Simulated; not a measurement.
# Na2Be2Sb2, r2SCAN: a self-consistent calculation at fixed positions

Program: an electronic-structure code (development build), plane waves with its own PAW datasets. The cell is a known structure type with other elements put in, at an estimated volume. It was generated, and needn't be a real material.

## Input

Lengths are in Å, energies in eV and positions fractional. Keys for the starting density, mixing and convergence are left out.

```yaml
crystal:
  lattice:
    - [3.957991, 0.0, 0.0]
    - [-1.978996, 3.427724, 0.0]
    - [0.0, 0.0, 9.271232]
  atoms:
    - { symbol: Na, position: [0.0, 0.0, 0.0] }
    - { symbol: Na, position: [0.0, 0.0, 0.5] }
    - { symbol: Be, position: [0.3333, 0.6667, 0.75] }
    - { symbol: Be, position: [0.6666, 0.3333, 0.25] }
    - { symbol: Sb, position: [0.3333, 0.6667, 0.25] }
    - { symbol: Sb, position: [0.6666, 0.3333, 0.75] }
kpoints:
  mp_grid: { grid: [5, 5, 2], shift: [0.0, 0.0, 0.0] }
magnetization:
  spin_polarized: false
scf:
  occupations: { method: fermi_dirac, width: 0.1062 }
  lower_state_search: "off"
hamiltonian:
  pseudopotentials: { kind: paw }
  xc: r2scan
basis:
  ecutwfc: 500
```

## Result

- Free energy: -16163.5697 eV per cell, -2693.9283 eV per atom (its zero depends on the PAW datasets)
- Energy extrapolated to zero smearing: -16163.5686 eV per cell
- Valence electrons: 52
- k-points at the start of the run: 18
- Spin: not polarised

Electrons near each atom are the smooth valence density's integral over a sphere (radii in Å: Na 1.40, Be 1.31, Sb 1.40). The spheres may overlap, only waves up to 11 Å⁻¹ are summed, and the values aren't ionic charges.

| Atom | Electrons |
|---|---|
| Na 1 | 8.25 |
| Na 2 | 8.25 |
| Be 3 | 2.14 |
| Be 4 | 2.14 |
| Sb 5 | 13.47 |
| Sb 6 | 13.47 |

Long-wave Fourier components of the smooth valence density, as its integral over the cell times exp(-iG·r), in electrons:

| h k l | d, Å | Re | Im |
|---|---|---|---|
| 0 0 2 | 4.636 | -10.8 | 0.00 |
| 0 1 0 | 3.428 | 3.28 | 0.00 |
| 1 0 0 | 3.428 | 3.27 | 0.00 |
| 1 -1 0 | 3.428 | 3.27 | 0.00 |
| 0 1 1 | 3.215 | 15.2 | 0.00 |
| 0 1 -1 | 3.215 | -15.2 | 0.00 |
| 1 0 1 | 3.215 | -15.2 | 0.00 |
| 1 0 -1 | 3.215 | 15.2 | 0.00 |
| 1 -1 1 | 3.215 | 15.2 | 0.00 |
| 1 -1 -1 | 3.215 | -15.2 | 0.00 |
| 0 1 2 | 2.756 | 21.6 | 0.00 |
| 0 1 -2 | 2.756 | 21.6 | 0.00 |
| 1 0 2 | 2.756 | 21.6 | 0.00 |
| 1 0 -2 | 2.756 | 21.6 | 0.00 |

This state isn't known to be the ground state.
